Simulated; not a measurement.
# Fe2Ge2Pr, PBE +U: a self-consistent calculation at fixed positions

Program: an electronic-structure code (development build), plane waves with its own PAW datasets. The cell matches entry 1541198 of the Crystallography Open Database, at 0.966 times its volume per atom.

## Input

Lengths are in Å, energies in eV and positions fractional. Keys for the starting density, mixing and convergence are left out.

```yaml
crystal:
  lattice:
    - [-2.01135244, 2.01135244, 5.17791024]
    - [2.01135244, -2.01135244, 5.17791024]
    - [2.01135244, 2.01135244, -5.17791024]
  atoms:
    - { symbol: Fe, position: [0.75, 0.25, 0.5], spin: 4.0 }
    - { symbol: Fe, position: [0.25, 0.75, 0.5], spin: -4.0 }
    - { symbol: Ge, position: [0.372, 0.372, 0.0], spin: 0.0 }
    - { symbol: Ge, position: [0.628, 0.628, 0.0], spin: 0.0 }
    - { symbol: Pr, position: [0.0, 0.0, 0.0], spin: 2.0 }
kpoints:
  mp_grid: { grid: [5, 5, 6], shift: [0.0, 0.0, 0.0] }
magnetization:
  spin_polarized: true
scf:
  occupations: { method: cold, width: 0.0141 }
hamiltonian:
  pseudopotentials: { kind: paw }
  xc: pbe
  hubbard:
    projectors: all-electron-ortho-atomic
    sites:
      - { species: Fe, l: d, u_eff: 2.35 }
      - { species: Pr, l: f, u_eff: 3.63 }
basis:
  ecutwfc: 420
```

## Result

- Free energy: -24483.5106 eV per cell, -4896.7021 eV per atom (its zero depends on the PAW datasets)
- Energy extrapolated to zero smearing: -24483.5106 eV per cell
- Valence electrons: 73
- k-points at the start of the run: 76 (the crystal's symmetry wasn't imposed)
- Spin: collinear
- Total spin moment of the cell: about 2.0 μB

Electrons near each atom are the smooth valence density's integral over a sphere (radii in Å: Fe 1.40, Ge 1.40, Pr 1.40). The spheres may overlap, only waves up to 11 Å⁻¹ are summed, and the values aren't ionic charges. The spin moments are the program's own, from other spheres that don't overlap.

| Atom | Electrons | Spin moment, μB |
|---|---|---|
| Fe 1 | 15.83 | 2.34 |
| Fe 2 | 15.83 | -2.37 |
| Ge 3 | 13.43 | -0.01 |
| Ge 4 | 13.43 | 0.00 |
| Pr 5 | 10.44 | 2.00 |

Long-wave Fourier components of the smooth valence density, as its integral over the cell times exp(-iG·r), in electrons:

| h k l | d, Å | Re | Im |
|---|---|---|---|
| 1 1 -1 | 5.178 | -19.7 | 0.00 |
| 0 1 0 | 3.750 | -7.77 | 0.00 |
| 0 1 -1 | 3.750 | -7.71 | 0.00 |
| 1 0 0 | 3.750 | -7.70 | 0.00 |
| 1 0 -1 | 3.750 | -7.77 | 0.00 |
| 0 0 1 | 2.845 | 1.71 | -0.01 |
| 1 -1 0 | 2.845 | 1.71 | -0.01 |
| 1 2 -2 | 2.620 | 17.8 | -0.01 |
| 1 2 -1 | 2.620 | 17.8 | 0.01 |
| 2 1 -2 | 2.620 | 17.9 | 0.01 |
| 2 1 -1 | 2.620 | 17.7 | 0.01 |
| 2 2 -2 | 2.589 | 7.45 | 0.00 |
| 0 2 -1 | 2.493 | 23.7 | -0.01 |
| 1 1 0 | 2.493 | 23.7 | 0.00 |

This state isn't known to be the ground state. An open f shell has many self-consistent states, and a run often ends in a higher one.
